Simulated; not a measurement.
# RbCd4C3Be, PBE: a self-consistent calculation at fixed positions

Program: an electronic-structure code (development build), plane waves with its own PAW datasets. The cell is a crystal's, with a point defect. It was generated, and needn't be a real material.

## Input

Lengths are in Å, energies in eV and positions fractional. Keys for the starting density, mixing and convergence are left out.

```yaml
crystal:
  lattice:
    - [4.183595, -0.001834, 0.005534]
    - [-2.093386, 3.61229, -0.013127]
    - [-2.077335, 1.1723, 11.252317]
  atoms:
    - { symbol: Rb, position: [0.523554, 0.471514, 0.492085] }
    - { symbol: Cd, position: [0.082571, 0.910646, 0.268249] }
    - { symbol: Cd, position: [0.982557, 0.136851, 0.729466] }
    - { symbol: Cd, position: [0.327374, 0.743499, 0.904669] }
    - { symbol: Cd, position: [0.690633, 0.308638, 0.092583] }
    - { symbol: C, position: [0.221777, 0.810439, 0.696628] }
    - { symbol: C, position: [0.762273, 0.223055, 0.313088] }
    - { symbol: C, position: [0.039169, 0.97881, 0.001083] }
    - { symbol: Be, position: [0.264079, 0.513566, 0.240985] }
kpoints:
  mp_grid: { grid: [5, 5, 2], shift: [0.0, 0.5, 0.0] }
magnetization:
  spin_polarized: false
scf:
  occupations: { method: fermi_dirac }
  lower_state_search: "off"
hamiltonian:
  pseudopotentials: { kind: paw }
  xc: pbe
basis:
  ecutwfc: 420
```

## Result

- Free energy: -37118.2895 eV per cell, -4124.2544 eV per atom (its zero depends on the PAW datasets)
- Energy extrapolated to zero smearing: -37118.2159 eV per cell
- Valence electrons: 103
- k-points at the start of the run: 26
- Spin: not polarised

Electrons near each atom are the smooth valence density's integral over a sphere (radii in Å: Rb 1.40, Cd 1.40, C 1.06, Be 1.31). The spheres may overlap, only waves up to 11 Å⁻¹ are summed, and the values aren't ionic charges.

| Atom | Electrons |
|---|---|
| Rb 1 | 7.51 |
| Cd 2 | 18.97 |
| Cd 3 | 18.77 |
| Cd 4 | 18.72 |
| Cd 5 | 18.74 |
| C 6 | 3.36 |
| C 7 | 3.39 |
| C 8 | 3.26 |
| Be 9 | 1.95 |

Long-wave Fourier components of the smooth valence density, as its integral over the cell times exp(-iG·r), in electrons:

| h k l | d, Å | Re | Im |
|---|---|---|---|
| 0 0 1 | 11.258 | 20.3 | -1.87 |
| 0 0 2 | 5.629 | -16.9 | 0.49 |
| 0 0 3 | 3.753 | 7.58 | -0.47 |
| 1 -1 -1 | 3.599 | 10.2 | -1.63 |
| 1 0 0 | 3.598 | 13.7 | -5.74 |
| 0 1 0 | 3.593 | 14.8 | -3.09 |
| 1 -1 0 | 3.545 | -6.15 | -6.07 |
| 1 0 -1 | 3.539 | -16.7 | -1.67 |
| 0 1 1 | 3.527 | -2.54 | 3.91 |
| 0 1 -1 | 3.327 | 1.11 | 1.49 |
| 1 0 1 | 3.325 | 3.88 | 1.07 |
| 1 -1 -2 | 3.322 | -1.86 | -0.40 |
| 1 -1 1 | 3.199 | -51.2 | -1.21 |
| 1 0 -2 | 3.191 | -54.1 | 9.63 |

This state isn't known to be the ground state.
